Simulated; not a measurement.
# Cs4Si2P3Pd, PBE: a self-consistent calculation at fixed positions

Program: an electronic-structure code (development build), plane waves with its own PAW datasets. The cell is a crystal's, with a point defect. It was generated, and needn't be a real material.

## Input

Lengths are in Å, energies in eV and positions fractional. Keys for the starting density, mixing and convergence are left out.

```yaml
crystal:
  lattice:
    - [-0.028857, -0.007609, 6.159962]
    - [6.805155, -3.719707, 3.051665]
    - [6.933638, 3.908317, -3.11746]
  atoms:
    - { symbol: Cs, position: [0.336516, 0.021631, 0.685281] }
    - { symbol: Cs, position: [0.642905, 0.01348, 0.294292] }
    - { symbol: Cs, position: [0.163834, 0.692682, 0.025543] }
    - { symbol: Cs, position: [0.828852, 0.324653, 0.98608] }
    - { symbol: Si, position: [0.27971, 0.483634, 0.513489] }
    - { symbol: Si, position: [0.757434, 0.500425, 0.497859] }
    - { symbol: P, position: [0.325126, 0.744446, 0.425454] }
    - { symbol: P, position: [0.67104, 0.243855, 0.575723] }
    - { symbol: Pd, position: [0.139303, 0.429765, 0.730192] }
    - { symbol: P, position: [0.835171, 0.570431, 0.244357] }
kpoints:
  mp_grid: { grid: [4, 3, 3], shift: [0.0, 0.5, 0.0] }
magnetization:
  spin_polarized: false
scf:
  occupations: { method: fermi_dirac }
  lower_state_search: "off"
hamiltonian:
  pseudopotentials: { kind: paw }
  xc: pbe
basis:
  ecutwfc: 420
```

## Result

- Free energy: -33197.4930 eV per cell, -3319.7493 eV per atom (its zero depends on the PAW datasets)
- Energy extrapolated to zero smearing: -33197.4247 eV per cell
- Valence electrons: 77
- k-points at the start of the run: 19
- Spin: not polarised

Electrons near each atom are the smooth valence density's integral over a sphere (radii in Å: Cs 1.40, Si 1.40, P 1.39, Pd 1.40). The spheres may overlap, only waves up to 11 Å⁻¹ are summed, and the values aren't ionic charges.

| Atom | Electrons |
|---|---|
| Cs 1 | 6.71 |
| Cs 2 | 6.70 |
| Cs 3 | 6.71 |
| Cs 4 | 6.71 |
| Si 5 | 3.72 |
| Si 6 | 3.80 |
| P 7 | 4.59 |
| P 8 | 4.62 |
| Pd 9 | 17.54 |
| P 10 | 4.47 |

Long-wave Fourier components of the smooth valence density, as its integral over the cell times exp(-iG·r), in electrons:

| h k l | d, Å | Re | Im |
|---|---|---|---|
| 0 1 1 | 6.867 | 12.4 | -9.24 |
| 0 0 1 | 6.739 | -6.52 | 11.6 |
| 0 1 0 | 6.588 | -16.6 | -6.74 |
| 1 0 -1 | 5.640 | -9.91 | -5.88 |
| 1 1 0 | 5.601 | -10.6 | 4.88 |
| 1 1 -1 | 4.795 | 5.27 | 10.3 |
| 1 0 0 | 4.785 | 7.06 | -8.82 |
| 1 0 -2 | 3.977 | 1.87 | 10.1 |
| 0 1 2 | 3.971 | -3.63 | 7.96 |
| 1 1 1 | 3.943 | 3.13 | -11.4 |
| 1 -1 -1 | 3.908 | 5.50 | -0.21 |
| 1 2 0 | 3.888 | 5.30 | 2.38 |
| 0 2 1 | 3.879 | -21.5 | 7.08 |
| 0 1 -1 | 3.809 | -12.2 | 11.4 |

This state isn't known to be the ground state.
